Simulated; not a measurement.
# HSr, r2SCAN: a self-consistent calculation at fixed positions

Program: an electronic-structure code (development build), plane waves with its own PAW datasets. The system is an isolated atom, molecule or cluster in a periodic box.

## Input

Lengths are in Å, energies in eV and positions fractional. Keys for the starting density, mixing and convergence are left out.

```yaml
crystal:
  lattice:
    - [12.168491, 0.0, 0.0]
    - [0.0, 12.168491, 0.0]
    - [0.0, 0.0, 12.168491]
  atoms:
    - { symbol: H, position: [0.5, 0.5, 0.422238201], spin: 1.0 }
    - { symbol: Sr, position: [0.5, 0.5, 0.577761799], spin: 0.0 }
kpoints:
  mp_grid: { grid: [1, 1, 1], shift: [0.0, 0.0, 0.0] }
magnetization:
  spin_polarized: true
scf:
  occupations: { method: gaussian, width: 0.0313 }
hamiltonian:
  pseudopotentials: { kind: paw }
  xc: r2scan
basis:
  ecutwfc: 500
```

## Result

- Free energy: -3568.8397 eV per cell, -1784.4199 eV per atom (its zero depends on the PAW datasets)
- Energy extrapolated to zero smearing: -3568.8397 eV per cell
- Valence electrons: 11
- k-points at the start of the run: 1
- Spin: collinear
- Total spin moment of the cell: about 1.0 μB

Electrons near each atom are the smooth valence density's integral over a sphere (radii in Å: H 0.66, Sr 1.40). The spheres may overlap, only waves up to 11 Å⁻¹ are summed, and the values aren't ionic charges. The spin moments are the program's own, from other spheres that don't overlap.

| Atom | Electrons | Spin moment, μB |
|---|---|---|
| H 1 | 0.69 | 0.05 |
| Sr 2 | 8.05 | 0.04 |

Long-wave Fourier components of the smooth valence density, as its integral over the cell times exp(-iG·r), in electrons:

| h k l | d, Å | Re | Im |
|---|---|---|---|
| 0 0 1 | 12.168 | -9.04 | 3.65 |
| 0 1 0 | 12.168 | -10.4 | 0.00 |
| 1 0 0 | 12.168 | -10.4 | 0.00 |
| 0 1 1 | 8.604 | 8.58 | -3.39 |
| 0 1 -1 | 8.604 | 8.58 | 3.39 |
| 1 0 1 | 8.604 | 8.58 | -3.39 |
| 1 0 -1 | 8.604 | 8.58 | 3.39 |
| 1 1 0 | 8.604 | 9.80 | 0.00 |
| 1 -1 0 | 8.604 | 9.80 | 0.00 |
| 1 1 1 | 7.026 | -8.17 | 3.17 |
| 1 1 -1 | 7.026 | -8.17 | -3.17 |
| 1 -1 1 | 7.026 | -8.17 | 3.17 |
| 1 -1 -1 | 7.026 | -8.17 | -3.17 |
| 0 0 2 | 6.084 | 4.74 | -5.29 |

This state isn't known to be the ground state.
